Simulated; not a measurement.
# B3N6LiSr4, r2SCAN: a self-consistent calculation at fixed positions

Program: an electronic-structure code (development build), plane waves with its own PAW datasets. The cell is a slab in vacuum. It was generated, and needn't be a real material.

## Input

Lengths are in Å, energies in eV and positions fractional. Keys for the starting density, mixing and convergence are left out.

```yaml
crystal:
  lattice:
    - [6.318497, 0.0, 0.0]
    - [-1.71331, 5.993379, 0.0]
    - [0.0, 0.0, 18.78712374]
  atoms:
    - { symbol: B, position: [0.217398, 0.830788, 0.46392209] }
    - { symbol: B, position: [0.978148, 0.114622, 0.59022222] }
    - { symbol: B, position: [0.694077, 0.366073, 0.45919616] }
    - { symbol: "N", position: [0.075309, 0.910777, 0.40721367] }
    - { symbol: "N", position: [0.818762, 0.940693, 0.58995557] }
    - { symbol: "N", position: [0.30224, 0.73251, 0.5143794] }
    - { symbol: "N", position: [0.17992, 0.286432, 0.58423591] }
    - { symbol: "N", position: [0.782056, 0.21834, 0.40933398] }
    - { symbol: "N", position: [0.603565, 0.411076, 0.50963778] }
    - { symbol: Li, position: [0.488806, 0.584183, 0.58602498] }
    - { symbol: Sr, position: [0.186175, 0.329857, 0.46544266] }
    - { symbol: Sr, position: [0.447937, 0.099881, 0.58356605] }
    - { symbol: Sr, position: [0.97073, 0.60457, 0.59278633] }
    - { symbol: Sr, position: [0.703099, 0.814873, 0.46376247] }
kpoints:
  mp_grid: { grid: [3, 3, 1], shift: [0.0, 0.0, 0.0] }
magnetization:
  spin_polarized: false
scf:
  occupations: { method: fermi_dirac }
hamiltonian:
  pseudopotentials: { kind: paw }
  xc: r2scan
basis:
  ecutwfc: 500
```

## Result

- Free energy: -17211.0379 eV per cell, -1229.3598 eV per atom (its zero depends on the PAW datasets)
- Energy extrapolated to zero smearing: -17210.9782 eV per cell
- Valence electrons: 82
- k-points at the start of the run: 5
- Spin: not polarised

Electrons near each atom are the smooth valence density's integral over a sphere (radii in Å: B 1.15, N 1.02, Li 1.40, Sr 1.40). The spheres may overlap, only waves up to 11 Å⁻¹ are summed, and the values aren't ionic charges.

| Atom | Electrons |
|---|---|
| B 1 | 3.91 |
| B 2 | 4.45 |
| B 3 | 4.57 |
| N 4 | 4.70 |
| N 5 | 5.20 |
| N 6 | 5.21 |
| N 7 | 5.12 |
| N 8 | 4.73 |
| N 9 | 5.42 |
| Li 10 | 2.97 |
| Sr 11 | 8.20 |
| Sr 12 | 8.23 |
| Sr 13 | 8.10 |
| Sr 14 | 8.15 |

Long-wave Fourier components of the smooth valence density, as its integral over the cell times exp(-iG·r), in electrons:

| h k l | d, Å | Re | Im |
|---|---|---|---|
| 0 0 1 | 18.787 | -73.0 | 7.79 |
| 0 0 2 | 9.394 | 49.7 | -11.7 |
| 0 0 3 | 6.262 | -21.5 | 10.1 |
| 1 0 0 | 6.075 | 4.71 | 0.17 |
| 0 1 0 | 5.993 | 2.71 | -2.55 |
| 1 0 1 | 5.780 | -0.84 | -0.53 |
| 1 0 -1 | 5.780 | -4.88 | 1.05 |
| 0 1 1 | 5.710 | -1.43 | 0.53 |
| 0 1 -1 | 5.710 | -1.50 | 3.26 |
| 1 0 2 | 5.101 | -5.32 | 0.33 |
| 1 0 -2 | 5.101 | 1.76 | -2.96 |
| 0 1 2 | 5.053 | -1.87 | 1.95 |
| 0 1 -2 | 5.053 | -1.57 | -2.30 |
| 1 -1 0 | 5.010 | 4.29 | 0.38 |

This state isn't known to be the ground state.
